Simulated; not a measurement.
# Cu3VSe4, PBEsol: a self-consistent calculation at fixed positions

Program: an electronic-structure code (development build), plane waves with its own PAW datasets. The cell is strained, with displaced atoms. It was generated, and needn't be a real material.

## Input

Lengths are in Å, energies in eV and positions fractional. Keys for the starting density, mixing and convergence are left out.

```yaml
crystal:
  lattice:
    - [5.358633, 0.011345, 0.006495]
    - [0.011345, 5.317521, 0.019477]
    - [0.006495, 0.019477, 5.389204]
  atoms:
    - { symbol: Cu, position: [0.004106, 0.505389, 0.504356] }
    - { symbol: Cu, position: [0.511745, 0.971933, 0.478583] }
    - { symbol: Cu, position: [0.500932, 0.505541, 0.015672] }
    - { symbol: V, position: [0.50518, 0.506943, 0.508791] }
    - { symbol: Se, position: [0.282653, 0.241356, 0.249158] }
    - { symbol: Se, position: [0.223236, 0.730794, 0.757417] }
    - { symbol: Se, position: [0.769704, 0.768182, 0.236819] }
    - { symbol: Se, position: [0.743403, 0.280419, 0.752998] }
kpoints:
  mp_grid: { grid: [4, 4, 4], shift: [0.5, 0.5, 0.5] }
magnetization:
  spin_polarized: false
scf:
  occupations: { method: fermi_dirac }
  lower_state_search: "off"
hamiltonian:
  pseudopotentials: { kind: paw }
  xc: pbesol
basis:
  ecutwfc: 420
```

## Result

- Free energy: -44351.1204 eV per cell, -5543.8901 eV per atom (its zero depends on the PAW datasets)
- Energy extrapolated to zero smearing: -44351.1187 eV per cell
- Valence electrons: 134
- k-points at the start of the run: 32
- Spin: not polarised

Electrons near each atom are the smooth valence density's integral over a sphere (radii in Å: Cu 1.40, V 1.40, Se 1.40). The spheres may overlap, only waves up to 11 Å⁻¹ are summed, and the values aren't ionic charges.

| Atom | Electrons |
|---|---|
| Cu 1 | 19.09 |
| Cu 2 | 19.00 |
| Cu 3 | 19.12 |
| V 4 | 12.81 |
| Se 5 | 15.34 |
| Se 6 | 15.29 |
| Se 7 | 15.28 |
| Se 8 | 15.38 |

Long-wave Fourier components of the smooth valence density, as its integral over the cell times exp(-iG·r), in electrons:

| h k l | d, Å | Re | Im |
|---|---|---|---|
| 0 0 1 | 5.389 | -26.1 | -2.92 |
| 1 0 0 | 5.359 | -27.6 | 1.66 |
| 0 1 0 | 5.317 | -30.5 | 4.80 |
| 1 0 1 | 3.804 | -6.08 | 5.79 |
| 0 1 1 | 3.799 | -5.66 | -9.33 |
| 1 0 -1 | 3.795 | -6.30 | -6.51 |
| 1 1 0 | 3.783 | -6.35 | 4.37 |
| 0 1 -1 | 3.771 | -5.98 | 5.51 |
| 1 -1 0 | 3.767 | -5.83 | -2.33 |
| 1 1 1 | 3.106 | 37.7 | 44.9 |
| 1 -1 -1 | 3.092 | 34.6 | 39.8 |
| 1 1 -1 | 3.086 | 32.6 | -42.8 |
| 1 -1 1 | 3.082 | 35.9 | -46.1 |
| 0 0 2 | 2.695 | 7.98 | -1.11 |

This state isn't known to be the ground state.
